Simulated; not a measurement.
# Ir3Sr, a composed functional: a self-consistent calculation at fixed positions

Program: an electronic-structure code (development build), plane waves with its own PAW datasets. The cell is a known structure type with other elements put in, at an estimated volume. It was generated, and needn't be a real material.

## Input

Lengths are in Å, energies in eV and positions fractional. Keys for the starting density, mixing and convergence are left out.

```yaml
crystal:
  lattice:
    - [4.168658, 0.0, 0.0]
    - [0.0, 4.168658, 0.0]
    - [0.0, 0.0, 4.168658]
  atoms:
    - { symbol: Ir, position: [0.0, 0.5, 0.5] }
    - { symbol: Ir, position: [0.5, 0.0, 0.5] }
    - { symbol: Ir, position: [0.5, 0.5, 0.0] }
    - { symbol: Sr, position: [0.0, 0.0, 0.0] }
kpoints:
  mp_grid: { grid: [3, 3, 3], shift: [0, 0, 0] }
magnetization:
  spin_polarized: false
scf:
  occupations: { method: fermi_dirac, width: 0.057 }
hamiltonian:
  pseudopotentials: { kind: paw }
  xc: { preset: r2scan0, exx: 0.374 }
basis:
  ecutwfc: 500
```

## Result

The hybrid ran on the mesh above. Its free energy and density were then corrected to a 4×4×4 mesh, by adding the change that an r2SCAN run showed between the two meshes.

- Free energy: -39380.8445 eV per cell, -9845.2111 eV per atom (its zero depends on the PAW datasets)
- Valence electrons: 61
- k-points at the start of the run: 4
- Spin: not polarised

Electrons near each atom are the smooth valence density's integral over a sphere (radii in Å: Ir 1.40, Sr 1.40). The spheres may overlap, only waves up to 11 Å⁻¹ are summed, and the values aren't ionic charges.

| Atom | Electrons |
|---|---|
| Ir 1 | 15.84 |
| Ir 2 | 15.84 |
| Ir 3 | 15.84 |
| Sr 4 | 8.41 |

Long-wave Fourier components of the smooth valence density, as its integral over the cell times exp(-iG·r), in electrons:

| h k l | d, Å | Re | Im |
|---|---|---|---|
| 0 0 1 | 4.169 | -6.28 | 0.00 |
| 0 1 0 | 4.169 | -6.28 | 0.00 |
| 1 0 0 | 4.169 | -6.28 | 0.00 |
| 0 1 1 | 2.948 | -5.25 | 0.00 |
| 0 1 -1 | 2.948 | -5.25 | 0.00 |
| 1 0 1 | 2.948 | -5.25 | 0.00 |
| 1 0 -1 | 2.948 | -5.25 | 0.00 |
| 1 1 0 | 2.948 | -5.25 | 0.00 |
| 1 -1 0 | 2.948 | -5.25 | 0.00 |
| 1 1 1 | 2.407 | 26.4 | 0.00 |
| 1 1 -1 | 2.407 | 26.4 | 0.00 |
| 1 -1 1 | 2.407 | 26.4 | 0.00 |
| 1 -1 -1 | 2.407 | 26.4 | 0.00 |
| 0 0 2 | 2.084 | 20.9 | 0.00 |

This state isn't known to be the ground state.
